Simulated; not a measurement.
# Te4Pr4Pd4B2, PBE: a self-consistent calculation at fixed positions

Program: an electronic-structure code (development build), plane waves with its own PAW datasets. The cell is a stack of two films. It was generated, and needn't be a real material.

## Input

Lengths are in Å, energies in eV and positions fractional. Keys for the starting density, mixing and convergence are left out.

```yaml
crystal:
  lattice:
    - [4.624469, 0.049718, -0.157614]
    - [-0.05208, -4.650743, -0.008542]
    - [-0.53031, 0.027437, 15.277863]
  atoms:
    - { symbol: Te, position: [0.015381, 0.497255, 0.093848] }
    - { symbol: Te, position: [0.5469, 0.9874, 0.280698] }
    - { symbol: Te, position: [0.023647, 0.494666, 0.468771] }
    - { symbol: Te, position: [0.550532, 0.019753, 0.646242] }
    - { symbol: Pr, position: [0.515593, 0.989112, 0.089747] }
    - { symbol: Pr, position: [0.043969, 0.471682, 0.282496] }
    - { symbol: Pr, position: [0.555018, 0.003407, 0.461574] }
    - { symbol: Pr, position: [0.021813, 0.48173, 0.649292] }
    - { symbol: Pd, position: [0.342766, 0.600818, 0.940455] }
    - { symbol: Pd, position: [0.868765, 0.308747, 0.93786] }
    - { symbol: Pd, position: [0.860535, 0.801603, 0.827115] }
    - { symbol: Pd, position: [0.379755, 0.059165, 0.826172] }
    - { symbol: B, position: [0.138065, 0.945121, 0.946945] }
    - { symbol: B, position: [0.624951, 0.425767, 0.834297] }
kpoints:
  mp_grid: { grid: [4, 4, 2], shift: [0.5, 0.0, 0.0] }
magnetization:
  spin_polarized: false
scf:
  occupations: { method: fermi_dirac }
  lower_state_search: "off"
hamiltonian:
  pseudopotentials: { kind: paw }
  xc: pbe
basis:
  ecutwfc: 420
```

## Result

- Free energy: -83867.1697 eV per cell, -5990.5121 eV per atom (its zero depends on the PAW datasets)
- Energy extrapolated to zero smearing: -83866.1963 eV per cell
- Valence electrons: 194
- k-points at the start of the run: 16
- Spin: not polarised

Electrons near each atom are the smooth valence density's integral over a sphere (radii in Å: Te 1.40, Pr 1.40, Pd 1.40, B 1.15). The spheres may overlap, only waves up to 11 Å⁻¹ are summed, and the values aren't ionic charges.

| Atom | Electrons |
|---|---|
| Te 1 | 14.29 |
| Te 2 | 14.34 |
| Te 3 | 14.36 |
| Te 4 | 14.25 |
| Pr 5 | 10.47 |
| Pr 6 | 10.52 |
| Pr 7 | 10.57 |
| Pr 8 | 10.47 |
| Pd 9 | 17.63 |
| Pd 10 | 17.69 |
| Pd 11 | 17.48 |
| Pd 12 | 17.47 |
| B 13 | 3.02 |
| B 14 | 3.01 |

Long-wave Fourier components of the smooth valence density, as its integral over the cell times exp(-iG·r), in electrons:

| h k l | d, Å | Re | Im |
|---|---|---|---|
| 0 0 1 | 15.251 | 27.1 | 21.5 |
| 0 0 2 | 7.625 | 8.58 | 27.1 |
| 0 0 3 | 5.084 | -7.06 | 17.1 |
| 0 1 0 | 4.650 | 1.46 | 0.03 |
| 1 0 0 | 4.615 | 1.56 | 4.38 |
| 1 0 -1 | 4.504 | 5.37 | -2.00 |
| 0 1 -1 | 4.454 | -5.28 | -8.36 |
| 0 1 1 | 4.442 | -12.1 | 12.8 |
| 1 0 1 | 4.336 | 1.00 | -7.52 |
| 1 0 -2 | 4.074 | 12.1 | -4.27 |
| 0 1 -2 | 3.978 | -24.3 | -9.24 |
| 0 1 2 | 3.962 | -33.0 | -2.91 |
| 1 0 2 | 3.833 | 13.2 | -5.20 |
| 0 0 4 | 3.813 | -12.1 | -1.11 |

This state isn't known to be the ground state.
